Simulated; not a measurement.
# Hg4S8Tm4, a composed functional: a self-consistent calculation at fixed positions

Program: an electronic-structure code (development build), plane waves with its own PAW datasets. The cell is a known structure type with other elements put in, at an estimated volume. It was generated, and needn't be a real material.

## Input

Lengths are in Å, energies in eV and positions fractional. Keys for the starting density, mixing and convergence are left out.

```yaml
crystal:
  lattice:
    - [13.815068, 0.0, 0.0]
    - [0.0, 4.103577, 0.0]
    - [0.0, 0.0, 6.516288]
  atoms:
    - { symbol: Hg, position: [0.4456, 0.25, 0.3921] }
    - { symbol: Hg, position: [0.0544, 0.75, 0.8921] }
    - { symbol: Hg, position: [0.9456, 0.25, 0.1079] }
    - { symbol: Hg, position: [0.5544, 0.75, 0.6079] }
    - { symbol: S, position: [0.4611, 0.25, 0.7607] }
    - { symbol: S, position: [0.0389, 0.75, 0.2607] }
    - { symbol: S, position: [0.9611, 0.25, 0.7393] }
    - { symbol: S, position: [0.5389, 0.75, 0.2393] }
    - { symbol: S, position: [0.2917, 0.25, 0.2287] }
    - { symbol: S, position: [0.2083, 0.75, 0.7287] }
    - { symbol: S, position: [0.7917, 0.25, 0.2713] }
    - { symbol: S, position: [0.7083, 0.75, 0.7713] }
    - { symbol: Tm, position: [0.13466, 0.25, 0.49373] }
    - { symbol: Tm, position: [0.36534, 0.75, 0.99373] }
    - { symbol: Tm, position: [0.63466, 0.25, 0.00627] }
    - { symbol: Tm, position: [0.86534, 0.75, 0.50627] }
kpoints:
  mp_grid: { grid: [2, 5, 3], shift: [0.5, 0.5, 0.0] }
magnetization:
  spin_polarized: false
scf:
  occupations: { method: fermi_dirac, width: 0.0121 }
  lower_state_search: "off"
hamiltonian:
  pseudopotentials: { kind: paw }
  xc:
    exchange: { pbe: { weight: 1.0, kappa: 0.571, mu: 0.211 } }
    correlation: pbesol
basis:
  ecutwfc: 420
```

## Result

- Free energy: -114062.0114 eV per cell, -7128.8757 eV per atom (its zero depends on the PAW datasets)
- Energy extrapolated to zero smearing: -114061.9711 eV per cell
- Valence electrons: 220
- k-points at the start of the run: 6
- Spin: not polarised

Electrons near each atom are the smooth valence density's integral over a sphere (radii in Å: Hg 1.40, S 1.32, Tm 1.40). The spheres may overlap, only waves up to 11 Å⁻¹ are summed, and the values aren't ionic charges.

| Atom | Electrons |
|---|---|
| Hg 1 | 18.80 |
| Hg 2 | 18.80 |
| Hg 3 | 18.80 |
| Hg 4 | 18.80 |
| S 5 | 5.46 |
| S 6 | 5.46 |
| S 7 | 5.46 |
| S 8 | 5.46 |
| S 9 | 5.42 |
| S 10 | 5.42 |
| S 11 | 5.42 |
| S 12 | 5.42 |
| Tm 13 | 20.92 |
| Tm 14 | 20.92 |
| Tm 15 | 20.92 |
| Tm 16 | 20.92 |

Long-wave Fourier components of the smooth valence density, as its integral over the cell times exp(-iG·r), in electrons:

| h k l | d, Å | Re | Im |
|---|---|---|---|
| 2 0 0 | 6.907 | 45.8 | 0.00 |
| 1 0 1 | 5.894 | -4.75 | 0.00 |
| 1 0 -1 | 5.894 | -4.75 | 0.00 |
| 2 0 1 | 4.740 | 23.4 | 0.00 |
| 2 0 -1 | 4.740 | -23.4 | 0.00 |
| 3 0 1 | 3.761 | 82.3 | 0.00 |
| 3 0 -1 | 3.761 | 82.3 | 0.00 |
| 2 1 0 | 3.528 | -19.7 | 0.00 |
| 2 -1 0 | 3.528 | 19.7 | 0.00 |
| 0 1 1 | 3.472 | -37.3 | 0.00 |
| 0 1 -1 | 3.472 | 37.3 | 0.00 |
| 4 0 0 | 3.454 | -41.0 | 0.00 |
| 1 1 1 | 3.368 | 62.6 | 0.00 |
| 1 1 -1 | 3.368 | 62.6 | 0.00 |

This state isn't known to be the ground state.
